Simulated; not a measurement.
# P2Ir2Ba, Hartree-Fock: a self-consistent calculation at fixed positions

Program: an electronic-structure code (development build), plane waves with its own PAW datasets. The cell is strained, with displaced atoms. It was generated, and needn't be a real material.

## Input

Lengths are in Å, energies in eV and positions fractional. Keys for the starting density, mixing and convergence are left out.

```yaml
crystal:
  lattice:
    - [0.005315, 4.01773, -0.00164]
    - [3.946652, 0.005315, 0.008634]
    - [1.96223, 2.014135, -6.278781]
  atoms:
    - { symbol: P, position: [0.3522, 0.359839, 0.280798] }
    - { symbol: P, position: [0.606826, 0.652853, 0.707738] }
    - { symbol: Ir, position: [0.718322, 0.22635, 0.505819] }
    - { symbol: Ir, position: [0.278574, 0.763509, 0.491719] }
    - { symbol: Ba, position: [0.972647, 0.995089, 0.021938] }
kpoints:
  mp_grid: { grid: [3, 3, 2], shift: [0, 0, 0] }
magnetization:
  spin_polarized: false
scf:
  occupations: { method: fermi_dirac, width: 0.0311 }
hamiltonian:
  pseudopotentials: { kind: paw }
  xc: hf
basis:
  ecutwfc: 420
```

## Result

The hybrid ran on the mesh above. Its free energy and density were then corrected to a 5×5×3 mesh, by adding the change that a PBE run showed between the two meshes.

- Free energy: -30975.6595 eV per cell, -6195.1319 eV per atom (its zero depends on the PAW datasets)
- Valence electrons: 54
- k-points at the start of the run: 10
- Spin: not polarised

Electrons near each atom are the smooth valence density's integral over a sphere (radii in Å: P 1.39, Ir 1.40, Ba 1.40). The spheres may overlap, only waves up to 11 Å⁻¹ are summed, and the values aren't ionic charges.

| Atom | Electrons |
|---|---|
| P 1 | 4.96 |
| P 2 | 5.14 |
| Ir 3 | 16.39 |
| Ir 4 | 16.42 |
| Ba 5 | 7.35 |

Long-wave Fourier components of the smooth valence density, as its integral over the cell times exp(-iG·r), in electrons:

| h k l | d, Å | Re | Im |
|---|---|---|---|
| 0 0 1 | 6.282 | -24.3 | -1.32 |
| 1 0 1 | 3.828 | 5.56 | -0.22 |
| 1 0 0 | 3.826 | -3.54 | 0.32 |
| 0 1 0 | 3.770 | 4.46 | 0.34 |
| 0 1 1 | 3.760 | -0.32 | -0.57 |
| 0 0 2 | 3.141 | 20.6 | -0.93 |
| 1 0 2 | 2.901 | 3.97 | 0.21 |
| 1 0 -1 | 2.898 | 10.1 | 1.19 |
| 0 1 -1 | 2.879 | 2.68 | 0.22 |
| 0 1 2 | 2.866 | 6.20 | -0.62 |
| 1 1 1 | 2.819 | -12.1 | -0.31 |
| 1 -1 0 | 2.812 | -12.8 | 1.37 |
| 1 1 0 | 2.575 | 18.2 | 1.12 |
| 1 -1 1 | 2.570 | 18.6 | -0.43 |

This state isn't known to be the ground state.
